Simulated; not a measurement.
# Rb3CeF6, PBE: a self-consistent calculation at fixed positions

Program: an electronic-structure code (development build), plane waves with its own PAW datasets. The cell is a known structure type with other elements put in, at an estimated volume. It was generated, and needn't be a real material.

## Input

Lengths are in Å, energies in eV and positions fractional. Keys for the starting density, mixing and convergence are left out.

```yaml
crystal:
  lattice:
    - [0.0, 4.924784, 4.924784]
    - [4.924784, 0.0, 4.924784]
    - [4.924784, 4.924784, 0.0]
  atoms:
    - { symbol: Rb, position: [0.5, 0.5, 0.5] }
    - { symbol: Rb, position: [0.25, 0.25, 0.25] }
    - { symbol: Rb, position: [0.75, 0.75, 0.75] }
    - { symbol: Ce, position: [0.0, 0.0, 0.0] }
    - { symbol: F, position: [0.8, 0.2, 0.2] }
    - { symbol: F, position: [0.2, 0.8, 0.2] }
    - { symbol: F, position: [0.2, 0.8, 0.8] }
    - { symbol: F, position: [0.8, 0.2, 0.8] }
    - { symbol: F, position: [0.2, 0.2, 0.8] }
    - { symbol: F, position: [0.8, 0.8, 0.2] }
kpoints:
  mp_grid: { grid: [3, 3, 3], shift: [0.0, 0.0, 0.0] }
magnetization:
  spin_polarized: false
scf:
  occupations: { method: fermi_dirac }
  lower_state_search: "off"
hamiltonian:
  pseudopotentials: { kind: paw }
  xc: pbe
basis:
  ecutwfc: 420
```

## Result

- Free energy: -21237.9031 eV per cell, -2123.7903 eV per atom (its zero depends on the PAW datasets)
- Energy extrapolated to zero smearing: -21237.8312 eV per cell
- Valence electrons: 81
- k-points at the start of the run: 4
- Spin: not polarised

Electrons near each atom are the smooth valence density's integral over a sphere (radii in Å: Rb 1.40, Ce 1.40, F 0.96). The spheres may overlap, only waves up to 11 Å⁻¹ are summed, and the values aren't ionic charges.

| Atom | Electrons |
|---|---|
| Rb 1 | 7.45 |
| Rb 2 | 7.42 |
| Rb 3 | 7.42 |
| Ce 4 | 10.70 |
| F 5 | 6.78 |
| F 6 | 6.78 |
| F 7 | 6.78 |
| F 8 | 6.78 |
| F 9 | 6.78 |
| F 10 | 6.78 |

Long-wave Fourier components of the smooth valence density, as its integral over the cell times exp(-iG·r), in electrons:

| h k l | d, Å | Re | Im |
|---|---|---|---|
| 0 0 1 | 5.687 | 14.3 | 0.00 |
| 0 1 0 | 5.687 | 14.3 | 0.00 |
| 1 0 0 | 5.687 | 14.3 | 0.00 |
| 1 1 1 | 5.687 | 14.3 | 0.00 |
| 0 1 1 | 4.925 | 17.3 | 0.00 |
| 1 0 1 | 4.925 | 17.3 | 0.00 |
| 1 1 0 | 4.925 | 17.3 | 0.00 |
| 0 1 -1 | 3.482 | 13.2 | 0.00 |
| 1 0 -1 | 3.482 | 13.2 | 0.00 |
| 1 1 2 | 3.482 | 13.2 | 0.00 |
| 1 -1 0 | 3.482 | 13.2 | 0.00 |
| 1 2 1 | 3.482 | 13.2 | 0.00 |
| 2 1 1 | 3.482 | 13.2 | 0.00 |
| 0 1 2 | 2.970 | -1.63 | 0.00 |

This state isn't known to be the ground state.
